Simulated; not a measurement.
# Co2TbB2, PBE: a self-consistent calculation at fixed positions

Program: an electronic-structure code (development build), plane waves with its own PAW datasets. The cell matches entry 1511007 of the Crystallography Open Database, at 1.027 times its volume per atom.

## Input

Lengths are in Å, energies in eV and positions fractional. Keys for the starting density, mixing and convergence are left out.

```yaml
crystal:
  lattice:
    - [-1.79450566, 1.79450566, 4.75188327]
    - [1.79450566, -1.79450566, 4.75188327]
    - [1.79450566, 1.79450566, -4.75188327]
  atoms:
    - { symbol: Co, position: [0.75, 0.25, 0.5] }
    - { symbol: Co, position: [0.25, 0.75, 0.5] }
    - { symbol: Tb, position: [0.0, 0.0, 0.0] }
    - { symbol: B, position: [0.375, 0.375, 0.0] }
    - { symbol: B, position: [0.625, 0.625, 0.0] }
kpoints:
  mp_grid: { grid: [5, 5, 7], shift: [0.5, 0.5, 0.0] }
magnetization:
  spin_polarized: true
scf:
  occupations: { method: fermi_dirac }
hamiltonian:
  pseudopotentials: { kind: paw }
  xc: pbe
basis:
  ecutwfc: 420
```

## Result

- Free energy: -20510.1759 eV per cell, -4102.0352 eV per atom (its zero depends on the PAW datasets)
- Energy extrapolated to zero smearing: -20510.0580 eV per cell
- Valence electrons: 59
- k-points at the start of the run: 54
- Spin: collinear
- Total spin moment of the cell: about 6.1 μB

Electrons near each atom are the smooth valence density's integral over a sphere (radii in Å: Co 1.39, Tb 1.40, B 1.15). The spheres may overlap, only waves up to 11 Å⁻¹ are summed, and the values aren't ionic charges. The spin moments are the program's own, from other spheres that don't overlap.

| Atom | Electrons | Spin moment, μB |
|---|---|---|
| Co 1 | 17.14 | 0.05 |
| Co 2 | 17.14 | 0.05 |
| Tb 3 | 16.79 | 5.96 |
| B 4 | 2.77 | -0.01 |
| B 5 | 2.77 | -0.01 |

Long-wave Fourier components of the smooth valence density, as its integral over the cell times exp(-iG·r), in electrons:

| h k l | d, Å | Re | Im |
|---|---|---|---|
| 1 1 -1 | 4.752 | -14.8 | 0.00 |
| 1 0 -1 | 3.358 | 10.2 | 0.00 |
| 0 1 0 | 3.358 | 10.2 | 0.00 |
| 0 1 -1 | 3.358 | 10.2 | 0.00 |
| 1 0 0 | 3.358 | 10.2 | 0.00 |
| 0 0 1 | 2.538 | -10.9 | 0.00 |
| 1 -1 0 | 2.538 | -10.9 | 0.00 |
| 2 2 -2 | 2.376 | 29.3 | 0.00 |
| 1 2 -2 | 2.375 | 10.5 | 0.00 |
| 1 2 -1 | 2.375 | 10.5 | 0.00 |
| 2 1 -2 | 2.375 | 10.5 | 0.00 |
| 2 1 -1 | 2.375 | 10.5 | 0.00 |
| 0 2 -1 | 2.239 | 29.6 | 0.00 |
| 1 1 0 | 2.239 | 29.6 | 0.00 |

This state isn't known to be the ground state. An open f shell has many self-consistent states, and a run often ends in a higher one.
